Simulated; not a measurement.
# Ce2Te6, PBE: a self-consistent calculation at fixed positions

Program: an electronic-structure code (development build), plane waves with its own PAW datasets. The cell is a crystal's, with a point defect. It was generated, and needn't be a real material.

## Input

Lengths are in Å, energies in eV and positions fractional. Keys for the starting density, mixing and convergence are left out.

```yaml
crystal:
  lattice:
    - [4.333321, 0.001976, -0.001181]
    - [2.160792, -12.858407, -0.009511]
    - [0.001184, -0.003012, -4.343756]
  atoms:
    - { symbol: Ce, position: [0.960021, 0.866089, 0.224149] }
    - { symbol: Te, position: [0.836933, 0.137272, 0.721618] }
    - { symbol: Ce, position: [0.098618, 0.657934, 0.762002] }
    - { symbol: Te, position: [0.770829, 0.34108, 0.197521] }
    - { symbol: Te, position: [0.35583, 0.150493, 0.281752] }
    - { symbol: Te, position: [0.480117, 0.835863, 0.753742] }
    - { symbol: Te, position: [0.177162, 0.415638, 0.741319] }
    - { symbol: Te, position: [0.631373, 0.595893, 0.255366] }
kpoints:
  mp_grid: { grid: [4, 2, 4], shift: [0.0, 0.5, 0.5] }
magnetization:
  spin_polarized: false
scf:
  occupations: { method: fermi_dirac }
  lower_state_search: "off"
hamiltonian:
  pseudopotentials: { kind: paw }
  xc: pbe
basis:
  ecutwfc: 420
```

## Result

- Free energy: -55034.4604 eV per cell, -6879.3076 eV per atom (its zero depends on the PAW datasets)
- Energy extrapolated to zero smearing: -55034.1564 eV per cell
- Valence electrons: 120
- k-points at the start of the run: 16
- Spin: not polarised

Electrons near each atom are the smooth valence density's integral over a sphere (radii in Å: Ce 1.40, Te 1.40). The spheres may overlap, only waves up to 11 Å⁻¹ are summed, and the values aren't ionic charges.

| Atom | Electrons |
|---|---|
| Ce 1 | 9.38 |
| Te 2 | 14.03 |
| Ce 3 | 9.43 |
| Te 4 | 13.94 |
| Te 5 | 14.03 |
| Te 6 | 14.32 |
| Te 7 | 14.03 |
| Te 8 | 14.15 |

Long-wave Fourier components of the smooth valence density, as its integral over the cell times exp(-iG·r), in electrons:

| h k l | d, Å | Re | Im |
|---|---|---|---|
| 0 1 0 | 12.859 | -6.08 | -5.17 |
| 0 2 0 | 6.430 | -12.0 | -2.19 |
| 0 0 1 | 4.344 | 0.35 | 0.92 |
| 0 3 0 | 4.287 | -17.5 | -6.05 |
| 1 0 0 | 4.274 | -1.63 | 6.76 |
| 1 1 0 | 4.272 | -0.63 | -8.05 |
| 0 1 1 | 4.117 | -11.3 | 6.06 |
| 0 1 -1 | 4.114 | 4.79 | -2.23 |
| 1 -1 0 | 3.869 | -6.43 | 6.76 |
| 1 2 0 | 3.866 | 6.58 | 1.82 |
| 0 2 1 | 3.602 | -9.45 | 8.17 |
| 0 2 -1 | 3.597 | 6.83 | 7.15 |
| 1 -2 0 | 3.316 | -1.09 | -7.54 |
| 1 3 0 | 3.313 | -1.61 | -0.28 |

This state isn't known to be the ground state.
